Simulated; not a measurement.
# Pt4Si4Gd2, a composed functional +U: a self-consistent calculation at fixed positions

Program: an electronic-structure code (development build), plane waves with its own PAW datasets. The cell is strained, with displaced atoms. It was generated, and needn't be a real material.

## Input

Lengths are in Å, energies in eV and positions fractional. Keys for the starting density, mixing and convergence are left out.

```yaml
crystal:
  lattice:
    - [4.126922, -0.121942, 0.021513]
    - [-0.121942, 4.182794, 0.050453]
    - [0.050468, 0.11836, 9.983424]
  atoms:
    - { symbol: Pt, position: [0.97307, 0.988448, 0.997024] }
    - { symbol: Pt, position: [0.493429, 0.492493, 0.007527] }
    - { symbol: Si, position: [0.985307, 0.019746, 0.50101] }
    - { symbol: Si, position: [0.532937, 0.479151, 0.497718] }
    - { symbol: Pt, position: [0.994199, 0.533028, 0.374322] }
    - { symbol: Pt, position: [0.486549, 0.019982, 0.630299] }
    - { symbol: Si, position: [0.980386, 0.477602, 0.121876] }
    - { symbol: Si, position: [0.510718, 0.014498, 0.877321] }
    - { symbol: Gd, position: [0.006308, 0.519261, 0.748691] }
    - { symbol: Gd, position: [0.513934, 0.970361, 0.254463] }
kpoints:
  mp_grid: { grid: [5, 4, 2], shift: [0.0, 0.5, 0.0] }
magnetization:
  spin_polarized: true
scf:
  occupations: { method: methfessel_paxton, width: 0.0969 }
hamiltonian:
  pseudopotentials: { kind: paw }
  xc:
    exchange: { pbe: { weight: 1.0, kappa: 0.799, mu: 0.1447 } }
    correlation: { pbe: 1.0 }
  hubbard:
    projectors: all-electron-ortho-atomic
    sites: [{ species: Gd, l: f, u_eff: 5.73 }]
basis:
  ecutwfc: 420
```

## Result

- Free energy: -70599.9043 eV per cell, -7059.9904 eV per atom (its zero depends on the PAW datasets)
- Energy extrapolated to zero smearing: -70599.9044 eV per cell
- Valence electrons: 124
- k-points at the start of the run: 20
- Spin: collinear
- Total spin moment of the cell: about 14.5 μB

Electrons near each atom are the smooth valence density's integral over a sphere (radii in Å: Pt 1.40, Si 1.40, Gd 1.40). The spheres may overlap, only waves up to 11 Å⁻¹ are summed, and the values aren't ionic charges. The spin moments are the program's own, from other spheres that don't overlap.

| Atom | Electrons | Spin moment, μB |
|---|---|---|
| Pt 1 | 17.34 | 0.02 |
| Pt 2 | 17.32 | 0.03 |
| Si 3 | 3.76 | -0.01 |
| Si 4 | 3.89 | -0.01 |
| Pt 5 | 17.40 | -0.01 |
| Pt 6 | 17.36 | -0.01 |
| Si 7 | 3.97 | 0.00 |
| Si 8 | 3.96 | 0.00 |
| Gd 9 | 15.68 | 7.08 |
| Gd 10 | 15.70 | 7.07 |

Long-wave Fourier components of the smooth valence density, as its integral over the cell times exp(-iG·r), in electrons:

| h k l | d, Å | Re | Im |
|---|---|---|---|
| 0 0 1 | 9.981 | 7.86 | -0.15 |
| 0 0 2 | 4.990 | 5.06 | -0.21 |
| 0 1 0 | 4.176 | 0.05 | 4.47 |
| 1 0 0 | 4.121 | -0.09 | 2.72 |
| 0 1 1 | 3.887 | 3.75 | -2.89 |
| 1 0 1 | 3.825 | 2.51 | 6.15 |
| 0 1 -1 | 3.820 | -3.92 | 2.15 |
| 1 0 -1 | 3.794 | -2.99 | -2.60 |
| 0 0 3 | 3.327 | 37.8 | -1.87 |
| 0 1 2 | 3.242 | -4.66 | -21.4 |
| 1 0 2 | 3.196 | -0.97 | 22.4 |
| 0 1 -2 | 3.165 | 3.51 | 14.4 |
| 1 0 -2 | 3.160 | 2.04 | -19.5 |
| 1 -1 0 | 3.024 | -19.9 | -2.12 |

This state isn't known to be the ground state.
